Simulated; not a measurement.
# Re4Si4, PBE with spin-orbit coupling: a self-consistent calculation at fixed positions

Program: an electronic-structure code (development build), plane waves with its own PAW datasets. The cell is strained, with displaced atoms. It was generated, and needn't be a real material.

## Input

Lengths are in Å, energies in eV and positions fractional. Keys for the starting density, mixing and convergence are left out.

```yaml
crystal:
  lattice:
    - [4.749491, 0.048389, 0.029333]
    - [0.048389, 4.708572, 0.006729]
    - [0.029333, 0.006729, 4.76459]
  atoms:
    - { symbol: Re, position: [0.148287, 0.133091, 0.183851], spin: 2, spin_axis: [0.00616, 0.00141, 0.99998] }
    - { symbol: Re, position: [0.385251, 0.87811, 0.654709], spin: 2, spin_axis: [0.00616, 0.00141, 0.99998] }
    - { symbol: Re, position: [0.61509, 0.384184, 0.863884], spin: 2, spin_axis: [0.00616, 0.00141, 0.99998] }
    - { symbol: Re, position: [0.924137, 0.633663, 0.335694], spin: 2, spin_axis: [0.00616, 0.00141, 0.99998] }
    - { symbol: Si, position: [0.842821, 0.85016, 0.831969] }
    - { symbol: Si, position: [0.625572, 0.149226, 0.274615] }
    - { symbol: Si, position: [0.334422, 0.691064, 0.137079] }
    - { symbol: Si, position: [0.228146, 0.389257, 0.613537] }
kpoints:
  mp_grid: { grid: [4, 4, 4], shift: [0.5, 0.0, 0.5] }
magnetization:
  noncollinear: true
  spin_orbit: true
scf:
  occupations: { method: fermi_dirac }
hamiltonian:
  pseudopotentials: { kind: paw_fr }
  xc: pbe
basis:
  ecutwfc: 420
```

## Result

- Free energy: -46121.2458 eV per cell, -5765.1557 eV per atom (its zero depends on the PAW datasets)
- Energy extrapolated to zero smearing: -46121.1606 eV per cell
- Valence electrons: 76
- k-points at the start of the run: 64
- Spin: spinor wavefunctions, with every site's spin moment under 0.01 μB

Electrons near each atom are the smooth valence density's integral over a sphere (radii in Å: Re 1.40, Si 1.40). The spheres may overlap, only waves up to 11 Å⁻¹ are summed, and the values aren't ionic charges.

| Atom | Electrons |
|---|---|
| Re 1 | 14.26 |
| Re 2 | 14.18 |
| Re 3 | 14.30 |
| Re 4 | 14.20 |
| Si 5 | 4.00 |
| Si 6 | 4.32 |
| Si 7 | 4.73 |
| Si 8 | 4.56 |

Long-wave Fourier components of the smooth valence density, as the integral over the cell of the density times exp(-iG·r), in electrons:

| h k l | d, Å | Re | Im |
|---|---|---|---|
| 0 0 1 | 4.764 | 0.39 | -2.79 |
| 1 0 0 | 4.748 | -1.49 | -4.80 |
| 0 1 0 | 4.708 | -0.19 | 1.05 |
| 1 0 1 | 3.384 | -5.69 | -17.8 |
| 1 1 0 | 3.378 | -1.89 | -11.4 |
| 0 1 1 | 3.353 | -3.45 | -12.1 |
| 0 1 -1 | 3.344 | -0.32 | -11.0 |
| 1 0 -1 | 3.343 | 0.03 | 23.7 |
| 1 -1 0 | 3.310 | -1.37 | -16.2 |
| 1 1 1 | 2.769 | 10.7 | 10.8 |
| 1 1 -1 | 2.742 | 7.76 | -11.4 |
| 1 -1 1 | 2.727 | 6.79 | -10.1 |
| 1 -1 -1 | 2.710 | 10.2 | 6.49 |
| 0 0 2 | 2.382 | -10.7 | 0.78 |

This state isn't known to be the ground state.
